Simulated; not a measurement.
# Ni2F6, PBE +U: a self-consistent calculation at fixed positions

Program: an electronic-structure code (development build), plane waves with its own PAW datasets. The cell is a known structure type with other elements put in, at an estimated volume. It was generated, and needn't be a real material.

## Input

Lengths are in Å, energies in eV and positions fractional. Keys for the starting density, mixing and convergence are left out.

```yaml
crystal:
  lattice:
    - [0.0, 3.72612047, 3.72612047]
    - [3.72612047, 0.0, 3.72612047]
    - [3.72612047, 3.72612047, 0.0]
  atoms:
    - { symbol: Ni, position: [0.0, 0.0, 0.0], spin: 3.0 }
    - { symbol: Ni, position: [0.5, 0.5, 0.5], spin: 3.0 }
    - { symbol: F, position: [0.75, 0.25, 0.25] }
    - { symbol: F, position: [0.25, 0.75, 0.75] }
    - { symbol: F, position: [0.25, 0.75, 0.25] }
    - { symbol: F, position: [0.75, 0.25, 0.75] }
    - { symbol: F, position: [0.25, 0.25, 0.75] }
    - { symbol: F, position: [0.75, 0.75, 0.25] }
kpoints:
  mp_grid: { grid: [4, 4, 4], shift: [0.0, 0.0, 0.0] }
magnetization:
  spin_polarized: true
scf:
  occupations: { method: gaussian, width: 0.0195 }
hamiltonian:
  pseudopotentials: { kind: paw }
  xc: pbe
  hubbard:
    projectors: all-electron-ortho-atomic
    sites: [{ species: Ni, l: d, u_eff: 2.9 }]
basis:
  ecutwfc: 420
```

## Result

- Free energy: -16522.6603 eV per cell, -2065.3325 eV per atom (its zero depends on the PAW datasets)
- Energy extrapolated to zero smearing: -16522.6595 eV per cell
- Valence electrons: 78
- k-points at the start of the run: 8
- Spin: collinear
- Total spin moment of the cell: about 2.0 μB

Electrons near each atom are the smooth valence density's integral over a sphere (radii in Å: Ni 1.38, F 0.96). The spheres may overlap, only waves up to 11 Å⁻¹ are summed, and the values aren't ionic charges. The spin moments are the program's own, from other spheres that don't overlap.

| Atom | Electrons | Spin moment, μB |
|---|---|---|
| Ni 1 | 18.58 | 1.08 |
| Ni 2 | 18.58 | 1.08 |
| F 3 | 6.71 | -0.05 |
| F 4 | 6.71 | -0.05 |
| F 5 | 6.71 | -0.05 |
| F 6 | 6.71 | -0.05 |
| F 7 | 6.71 | -0.05 |
| F 8 | 6.71 | -0.05 |

Long-wave Fourier components of the smooth valence density, as the integral over the cell of the density times exp(-iG·r), in electrons:

| h k l | d, Å | Re | Im |
|---|---|---|---|
| 0 1 1 | 3.726 | 40.7 | 0.00 |
| 1 0 1 | 3.726 | 40.7 | 0.00 |
| 1 1 0 | 3.726 | 40.7 | 0.00 |
| 0 1 -1 | 2.635 | 14.7 | 0.00 |
| 1 0 -1 | 2.635 | 14.7 | 0.00 |
| 1 1 2 | 2.635 | 14.7 | 0.00 |
| 1 2 1 | 2.635 | 14.7 | 0.00 |
| 1 -1 0 | 2.635 | 14.7 | 0.00 |
| 2 1 1 | 2.635 | 14.7 | 0.00 |
| 0 0 2 | 2.151 | -3.59 | 0.00 |
| 0 2 0 | 2.151 | -3.59 | 0.00 |
| 2 0 0 | 2.151 | -3.59 | 0.00 |
| 2 2 2 | 2.151 | -3.59 | 0.00 |
| 0 2 2 | 1.863 | 41.5 | 0.00 |

This state isn't known to be the ground state.
